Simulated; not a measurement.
# Tl4Hf2Se5S, a composed functional: a self-consistent calculation at fixed positions

Program: an electronic-structure code (development build), plane waves with its own PAW datasets. The cell is a crystal's, with a point defect. It was generated, and needn't be a real material.

## Input

Lengths are in Å, energies in eV and positions fractional. Keys for the starting density, mixing and convergence are left out.

```yaml
crystal:
  lattice:
    - [8.355565, 0.351747, -0.151959]
    - [0.167419, 3.835305, -0.010844]
    - [-1.604746, -0.08872, 10.374461]
  atoms:
    - { symbol: Tl, position: [0.065192, 0.234526, 0.654442] }
    - { symbol: Tl, position: [0.937605, 0.734781, 0.34361] }
    - { symbol: Tl, position: [0.748881, 0.23992, 0.000707] }
    - { symbol: Tl, position: [0.252944, 0.758564, 0.000974] }
    - { symbol: Hf, position: [0.40404, 0.2653, 0.329626] }
    - { symbol: Hf, position: [0.579865, 0.754311, 0.666192] }
    - { symbol: Se, position: [0.127417, 0.245411, 0.192358] }
    - { symbol: Se, position: [0.865181, 0.741463, 0.811345] }
    - { symbol: Se, position: [0.442725, 0.253339, 0.78665] }
    - { symbol: Se, position: [0.555515, 0.749051, 0.210365] }
    - { symbol: Se, position: [0.690455, 0.244579, 0.507458] }
    - { symbol: S, position: [0.308855, 0.764656, 0.485869] }
kpoints:
  mp_grid: { grid: [3, 5, 2], shift: [0.0, 0.5, 0.0] }
magnetization:
  spin_polarized: false
scf:
  occupations: { method: gaussian, width: 0.0199 }
  lower_state_search: "off"
hamiltonian:
  pseudopotentials: { kind: paw }
  xc: { exchange: r2scan, correlation: pbe }
total_charge: 2
basis:
  ecutwfc: 500
```

## Result

- Free energy: -105612.0922 eV per cell, -8801.0077 eV per atom (its zero depends on the PAW datasets)
- Energy extrapolated to zero smearing: -105612.0917 eV per cell
- Valence electrons: 188
- k-points at the start of the run: 16
- Spin: not polarised

Electrons near each atom are the smooth valence density's integral over a sphere (radii in Å: Tl 1.40, Hf 1.40, Se 1.40, S 1.32). The spheres may overlap, only waves up to 11 Å⁻¹ are summed, and the values aren't ionic charges.

| Atom | Electrons |
|---|---|
| Tl 1 | 11.07 |
| Tl 2 | 11.07 |
| Tl 3 | 11.09 |
| Tl 4 | 11.09 |
| Hf 5 | 23.69 |
| Hf 6 | 23.70 |
| Se 7 | 15.02 |
| Se 8 | 14.96 |
| Se 9 | 15.05 |
| Se 10 | 15.01 |
| Se 11 | 15.04 |
| S 12 | 5.28 |

Long-wave Fourier components of the smooth valence density, as its integral over the cell times exp(-iG·r), in electrons:

| h k l | d, Å | Re | Im |
|---|---|---|---|
| 0 0 1 | 10.344 | -16.1 | -0.37 |
| 1 0 0 | 8.212 | -35.2 | 7.06 |
| 1 0 -1 | 7.041 | 41.5 | -5.97 |
| 1 0 1 | 5.957 | -9.44 | -9.06 |
| 0 0 2 | 5.172 | -36.7 | -1.38 |
| 1 0 -2 | 4.756 | 9.66 | 8.08 |
| 2 0 0 | 4.106 | 17.9 | -4.18 |
| 1 0 2 | 4.075 | 18.7 | 11.8 |
| 2 0 -1 | 4.061 | -20.0 | 4.62 |
| 0 1 0 | 3.825 | -0.21 | -8.74 |
| 2 0 1 | 3.611 | -14.0 | 7.39 |
| 0 1 -1 | 3.591 | 18.5 | 6.52 |
| 1 1 0 | 3.584 | -20.8 | 1.78 |
| 0 1 1 | 3.584 | -17.2 | 11.0 |

This state isn't known to be the ground state.
